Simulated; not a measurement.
# Mn4As4, PBE: a self-consistent calculation at fixed positions

Program: an electronic-structure code (development build), plane waves with its own PAW datasets. The cell is a known structure type with other elements put in, at an estimated volume. It was generated, and needn't be a real material.

## Input

Lengths are in Å, energies in eV and positions fractional. Keys for the starting density, mixing and convergence are left out.

```yaml
crystal:
  lattice:
    - [6.104492, 0.0, 0.0]
    - [0.0, 5.507843, 0.0]
    - [0.0, 0.0, 3.415512]
  atoms:
    - { symbol: Mn, position: [0.19, 0.01, 0.25], spin: 4.5 }
    - { symbol: Mn, position: [0.81, 0.99, 0.75], spin: 4.5 }
    - { symbol: Mn, position: [0.69, 0.49, 0.75], spin: 4.5 }
    - { symbol: Mn, position: [0.31, 0.51, 0.25], spin: 4.5 }
    - { symbol: As, position: [0.58, 0.2, 0.25] }
    - { symbol: As, position: [0.42, 0.8, 0.75] }
    - { symbol: As, position: [0.08, 0.3, 0.75] }
    - { symbol: As, position: [0.92, 0.7, 0.25] }
kpoints:
  mp_grid: { grid: [3, 3, 5], shift: [0.5, 0.0, 0.5] }
magnetization:
  spin_polarized: true
scf:
  occupations: { method: fermi_dirac }
hamiltonian:
  pseudopotentials: { kind: paw }
  xc: pbe
basis:
  ecutwfc: 420
```

## Result

- Free energy: -35021.9881 eV per cell, -4377.7485 eV per atom (its zero depends on the PAW datasets)
- Energy extrapolated to zero smearing: -35021.9018 eV per cell
- Valence electrons: 120
- k-points at the start of the run: 12
- Spin: collinear
- Total spin moment of the cell: about 7.3 μB

Electrons near each atom are the smooth valence density's integral over a sphere (radii in Å: Mn 1.40, As 1.40). The spheres may overlap, only waves up to 11 Å⁻¹ are summed, and the values aren't ionic charges. The spin moments are the program's own, from other spheres that don't overlap.

| Atom | Electrons | Spin moment, μB |
|---|---|---|
| Mn 1 | 14.84 | 1.90 |
| Mn 2 | 14.84 | 1.90 |
| Mn 3 | 14.84 | 1.90 |
| Mn 4 | 14.84 | 1.90 |
| As 5 | 14.40 | -0.10 |
| As 6 | 14.40 | -0.10 |
| As 7 | 14.40 | -0.10 |
| As 8 | 14.40 | -0.10 |

Long-wave Fourier components of the smooth valence density, as its integral over the cell times exp(-iG·r), in electrons:

| h k l | d, Å | Re | Im |
|---|---|---|---|
| 1 1 0 | 4.089 | 5.08 | 0.00 |
| 1 -1 0 | 4.089 | 5.08 | 0.00 |
| 2 0 0 | 3.052 | -8.95 | 0.00 |
| 1 0 1 | 2.981 | -19.4 | 0.00 |
| 1 0 -1 | 2.981 | 19.4 | 0.00 |
| 0 2 0 | 2.754 | 8.38 | 0.00 |
| 2 1 0 | 2.670 | -31.3 | 0.00 |
| 2 -1 0 | 2.670 | 31.3 | 0.00 |
| 1 1 1 | 2.621 | 29.5 | 0.00 |
| 1 1 -1 | 2.621 | -29.5 | 0.00 |
| 1 -1 1 | 2.621 | -29.5 | 0.00 |
| 1 -1 -1 | 2.621 | 29.5 | 0.00 |
| 1 2 0 | 2.510 | 5.71 | 0.00 |
| 1 -2 0 | 2.510 | -5.71 | 0.00 |

This state isn't known to be the ground state.
